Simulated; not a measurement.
# Ga2CdSe4, PBE: a self-consistent calculation at fixed positions

Program: an electronic-structure code (development build), plane waves with its own PAW datasets. The cell is a known structure type with other elements put in, then strained and with its atoms displaced. It was generated, and needn't be a real material.

## Input

Lengths are in Å, energies in eV and positions fractional. Keys for the starting density, mixing and convergence are left out.

```yaml
crystal:
  lattice:
    - [0.012139, 5.719569, 0.01335]
    - [5.702481, 0.012139, -0.001925]
    - [2.859049, 2.853795, -5.160604]
  atoms:
    - { symbol: Ga, position: [0.524635, 0.495252, 0.993829] }
    - { symbol: Ga, position: [0.715315, 0.235948, 0.517277] }
    - { symbol: Cd, position: [0.003107, 0.034271, 0.985971] }
    - { symbol: Se, position: [0.403838, 0.400794, 0.693374] }
    - { symbol: Se, position: [0.643162, 0.127543, 0.236711] }
    - { symbol: Se, position: [0.897484, 0.840031, 0.692342] }
    - { symbol: Se, position: [0.09412, 0.592976, 0.31585] }
kpoints:
  mp_grid: { grid: [4, 4, 4], shift: [0.5, 0.0, 0.5] }
magnetization:
  spin_polarized: false
scf:
  occupations: { method: fermi_dirac }
  lower_state_search: "off"
hamiltonian:
  pseudopotentials: { kind: paw }
  xc: pbe
basis:
  ecutwfc: 420
```

## Result

- Free energy: -37698.9902 eV per cell, -5385.5700 eV per atom (its zero depends on the PAW datasets)
- Energy extrapolated to zero smearing: -37698.9902 eV per cell
- Valence electrons: 110
- k-points at the start of the run: 32
- Spin: not polarised

Electrons near each atom are the smooth valence density's integral over a sphere (radii in Å: Ga 1.40, Cd 1.40, Se 1.40). The spheres may overlap, only waves up to 11 Å⁻¹ are summed, and the values aren't ionic charges.

| Atom | Electrons |
|---|---|
| Ga 1 | 12.12 |
| Ga 2 | 12.48 |
| Cd 3 | 18.99 |
| Se 4 | 15.32 |
| Se 5 | 15.38 |
| Se 6 | 15.09 |
| Se 7 | 14.99 |

Long-wave Fourier components of the smooth valence density, as its integral over the cell times exp(-iG·r), in electrons:

| h k l | d, Å | Re | Im |
|---|---|---|---|
| 0 0 1 | 5.166 | 2.97 | 2.55 |
| 1 0 0 | 5.014 | 6.23 | 15.7 |
| 1 0 1 | 4.994 | 5.22 | -7.02 |
| 0 1 1 | 4.994 | 6.50 | 0.39 |
| 0 1 0 | 4.991 | 0.81 | -13.6 |
| 1 1 1 | 4.047 | 16.9 | -11.6 |
| 1 -1 0 | 4.030 | 14.5 | -3.55 |
| 1 1 0 | 3.190 | 31.7 | 42.0 |
| 1 -1 -1 | 3.183 | 22.8 | -39.0 |
| 1 1 2 | 3.182 | 40.4 | -40.5 |
| 1 -1 1 | 3.172 | 32.9 | 46.3 |
| 1 0 -1 | 2.957 | 0.69 | -3.35 |
| 0 1 2 | 2.949 | 0.41 | -14.7 |
| 0 1 -1 | 2.947 | 12.1 | 2.81 |

This state isn't known to be the ground state.
